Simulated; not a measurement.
# Re2Li4O6, a composed functional: a self-consistent calculation at fixed positions

Program: an electronic-structure code (development build), plane waves with its own PAW datasets. The cell matches entry 1529747 of the Crystallography Open Database, at 1.030 times its volume per atom.

## Input

Lengths are in Å, energies in eV and positions fractional. Keys for the starting density, mixing and convergence are left out.

```yaml
crystal:
  lattice:
    - [5.020959, 0.0, 0.0]
    - [-2.51048, 4.348279, 0.0]
    - [-2.51048, 1.449423, 4.97877]
  atoms:
    - { symbol: Re, position: [0.0, 0.0, 0.0] }
    - { symbol: Re, position: [0.5, 0.5, 0.5] }
    - { symbol: Li, position: [0.312, 0.688, 0.936] }
    - { symbol: Li, position: [0.812, 0.188, 0.436] }
    - { symbol: Li, position: [0.169, 0.831, 0.507] }
    - { symbol: Li, position: [0.669, 0.331, 0.007] }
    - { symbol: O, position: [0.8971, 0.7369, 0.7653] }
    - { symbol: O, position: [0.2631, 0.3949, 0.7653] }
    - { symbol: O, position: [0.6051, 0.1029, 0.7653] }
    - { symbol: O, position: [0.7631, 0.6029, 0.2653] }
    - { symbol: O, position: [0.1051, 0.2369, 0.2653] }
    - { symbol: O, position: [0.3971, 0.8949, 0.2653] }
kpoints:
  mp_grid: { grid: [4, 4, 4], shift: [0.0, 0.0, 0.5] }
magnetization:
  spin_polarized: false
scf:
  occupations: { method: fermi_dirac }
  lower_state_search: "off"
hamiltonian:
  pseudopotentials: { kind: paw }
  xc: { exchange: r2scan, correlation: pbe }
total_charge: 2
basis:
  ecutwfc: 500
```

## Result

- Free energy: -26016.7869 eV per cell, -2168.0656 eV per atom (its zero depends on the PAW datasets)
- Energy extrapolated to zero smearing: -26016.6895 eV per cell
- Valence electrons: 76
- k-points at the start of the run: 10
- Spin: not polarised

Electrons near each atom are the smooth valence density's integral over a sphere (radii in Å: Re 1.40, Li 1.40, O 0.95). The spheres may overlap, only waves up to 11 Å⁻¹ are summed, and the values aren't ionic charges.

| Atom | Electrons |
|---|---|
| Re 1 | 13.54 |
| Re 2 | 13.54 |
| Li 3 | 3.50 |
| Li 4 | 3.50 |
| Li 5 | 3.63 |
| Li 6 | 3.63 |
| O 7 | 5.70 |
| O 8 | 5.70 |
| O 9 | 5.70 |
| O 10 | 5.70 |
| O 11 | 5.70 |
| O 12 | 5.70 |

Long-wave Fourier components of the smooth valence density, as its integral over the cell times exp(-iG·r), in electrons:

| h k l | d, Å | Re | Im |
|---|---|---|---|
| 0 1 1 | 3.758 | 16.2 | -1.59 |
| 1 0 -1 | 3.758 | 16.2 | 1.59 |
| 1 -1 0 | 3.758 | 16.2 | -1.59 |
| 1 0 1 | 2.833 | 11.4 | -0.85 |
| 1 -1 -2 | 2.833 | 11.4 | 0.85 |
| 0 1 -1 | 2.833 | 11.4 | 0.85 |
| 2 -1 -1 | 2.510 | 8.34 | 0.00 |
| 1 1 0 | 2.510 | 8.34 | 0.00 |
| 1 -2 -1 | 2.510 | 8.34 | 0.00 |
| 0 0 2 | 2.489 | -4.26 | 6.72 |
| 1 1 1 | 2.242 | -17.6 | 1.72 |
| 1 -2 -2 | 2.242 | 17.6 | 1.72 |
| 2 -1 0 | 2.242 | 17.6 | -1.72 |
| 2 -1 -2 | 2.242 | -17.6 | -1.72 |

This state isn't known to be the ground state.
